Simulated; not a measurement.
# O3Sn2K2, r2SCAN: a self-consistent calculation at fixed positions

Program: an electronic-structure code (development build), plane waves with its own PAW datasets. The cell is strained, with displaced atoms. It was generated, and needn't be a real material.

## Input

Lengths are in Å, energies in eV and positions fractional. Keys for the starting density, mixing and convergence are left out.

```yaml
crystal:
  lattice:
    - [2.937703, 1.725904, 4.670076]
    - [-2.951846, 1.700859, 4.688047]
    - [-0.028762, -3.369794, 4.658396]
  atoms:
    - { symbol: O, position: [0.014719, 0.996905, 0.492561] }
    - { symbol: O, position: [0.500151, 0.996007, 0.992627] }
    - { symbol: O, position: [0.996804, 0.509086, 0.00021] }
    - { symbol: Sn, position: [0.2333, 0.261281, 0.218082] }
    - { symbol: Sn, position: [0.752487, 0.746228, 0.768757] }
    - { symbol: K, position: [0.983281, 0.011309, 0.011271] }
    - { symbol: K, position: [0.507898, 0.506546, 0.506374] }
kpoints:
  mp_grid: { grid: [4, 4, 4], shift: [0.0, 0.5, 0.5] }
magnetization:
  spin_polarized: false
scf:
  occupations: { method: fermi_dirac, width: 0.0179 }
  lower_state_search: "off"
hamiltonian:
  pseudopotentials: { kind: paw }
  xc: r2scan
basis:
  ecutwfc: 500
```

## Result

- Free energy: -16870.7616 eV per cell, -2410.1088 eV per atom (its zero depends on the PAW datasets)
- Energy extrapolated to zero smearing: -16870.7616 eV per cell
- Valence electrons: 64
- k-points at the start of the run: 32
- Spin: not polarised

Electrons near each atom are the smooth valence density's integral over a sphere (radii in Å: O 0.95, Sn 1.40, K 1.40). The spheres may overlap, only waves up to 11 Å⁻¹ are summed, and the values aren't ionic charges.

| Atom | Electrons |
|---|---|
| O 1 | 5.72 |
| O 2 | 5.77 |
| O 3 | 5.86 |
| Sn 4 | 12.77 |
| Sn 5 | 12.62 |
| K 6 | 7.86 |
| K 7 | 7.86 |

Long-wave Fourier components of the smooth valence density, as its integral over the cell times exp(-iG·r), in electrons:

| h k l | d, Å | Re | Im |
|---|---|---|---|
| 1 0 0 | 4.803 | 6.67 | 0.70 |
| 0 1 0 | 4.788 | 4.44 | 0.38 |
| 0 0 1 | 4.766 | 8.79 | -0.10 |
| 1 1 1 | 4.672 | -19.8 | 0.40 |
| 0 1 1 | 4.134 | -12.8 | -1.45 |
| 1 1 0 | 4.131 | -12.8 | -1.08 |
| 1 0 1 | 4.093 | -12.3 | -1.92 |
| 1 0 -1 | 2.948 | 21.4 | 1.79 |
| 1 -1 0 | 2.945 | 21.2 | 1.16 |
| 0 1 -1 | 2.926 | 21.0 | -0.76 |
| 1 2 1 | 2.897 | 20.7 | -1.58 |
| 2 1 1 | 2.889 | 20.3 | 1.99 |
| 1 1 2 | 2.874 | 19.8 | -0.05 |
| 1 -1 -1 | 2.517 | -11.4 | 1.54 |

This state isn't known to be the ground state.
